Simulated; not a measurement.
# La2Bi2S4O2, r2SCAN with spin-orbit coupling: a self-consistent calculation at fixed positions

Program: an electronic-structure code (development build), plane waves with its own PAW datasets. The cell is a known structure type with other elements put in, at an estimated volume. It was generated, and needn't be a real material.

## Input

Lengths are in Å, energies in eV and positions fractional. Keys for the starting density, mixing and convergence are left out.

```yaml
crystal:
  lattice:
    - [4.154919, 0.0, 0.0]
    - [0.0, 4.139182, 0.0]
    - [0.0, 0.0, 12.911824]
  atoms:
    - { symbol: La, position: [0.25, 0.25, 0.09806] }
    - { symbol: La, position: [0.75, 0.75, 0.90194] }
    - { symbol: Bi, position: [0.25, 0.25, 0.60783] }
    - { symbol: Bi, position: [0.75, 0.75, 0.39217] }
    - { symbol: S, position: [0.25, 0.25, 0.4116] }
    - { symbol: S, position: [0.75, 0.75, 0.5884] }
    - { symbol: S, position: [0.25, 0.25, 0.7909] }
    - { symbol: S, position: [0.75, 0.75, 0.2091] }
    - { symbol: O, position: [0.75, 0.25, 0.0] }
    - { symbol: O, position: [0.25, 0.75, 0.0] }
kpoints:
  mp_grid: { grid: [4, 4, 2], shift: [0.5, 0.0, 0.5] }
magnetization:
  noncollinear: true
  spin_orbit: true
scf:
  occupations: { method: fermi_dirac }
hamiltonian:
  pseudopotentials: { kind: paw_fr }
  xc: r2scan
basis:
  ecutwfc: 500
```

## Result

- Free energy: -42026.5950 eV per cell, -4202.6595 eV per atom (its zero depends on the PAW datasets)
- Energy extrapolated to zero smearing: -42026.5624 eV per cell
- Valence electrons: 88
- k-points at the start of the run: 6
- Spin: spinor wavefunctions, with every site's spin moment under 0.01 μB

Electrons near each atom are the smooth valence density's integral over a sphere (radii in Å: La 1.40, Bi 1.40, S 1.32, O 0.95). The spheres may overlap, only waves up to 11 Å⁻¹ are summed, and the values aren't ionic charges.

| Atom | Electrons |
|---|---|
| La 1 | 8.15 |
| La 2 | 8.15 |
| Bi 3 | 12.84 |
| Bi 4 | 12.84 |
| S 5 | 5.35 |
| S 6 | 5.35 |
| S 7 | 5.43 |
| S 8 | 5.43 |
| O 9 | 5.71 |
| O 10 | 5.71 |

Long-wave Fourier components of the smooth valence density, as its integral over the cell times exp(-iG·r), in electrons:

| h k l | d, Å | Re | Im |
|---|---|---|---|
| 0 0 1 | 12.912 | -0.48 | 0.00 |
| 0 0 2 | 6.456 | 18.1 | 0.00 |
| 0 0 3 | 4.304 | 11.7 | 0.00 |
| 1 0 1 | 3.955 | 9.20 | 0.00 |
| 1 0 -1 | 3.955 | -9.20 | 0.00 |
| 0 1 1 | 3.942 | 9.21 | 0.00 |
| 0 1 -1 | 3.942 | -9.21 | 0.00 |
| 1 0 2 | 3.494 | -17.9 | 0.00 |
| 1 0 -2 | 3.494 | 17.9 | 0.00 |
| 0 1 2 | 3.485 | -17.9 | 0.00 |
| 0 1 -2 | 3.485 | 17.9 | 0.00 |
| 0 0 4 | 3.228 | -13.0 | 0.00 |
| 1 0 3 | 2.989 | -2.79 | 0.00 |
| 1 0 -3 | 2.989 | 2.79 | 0.00 |

This state isn't known to be the ground state.
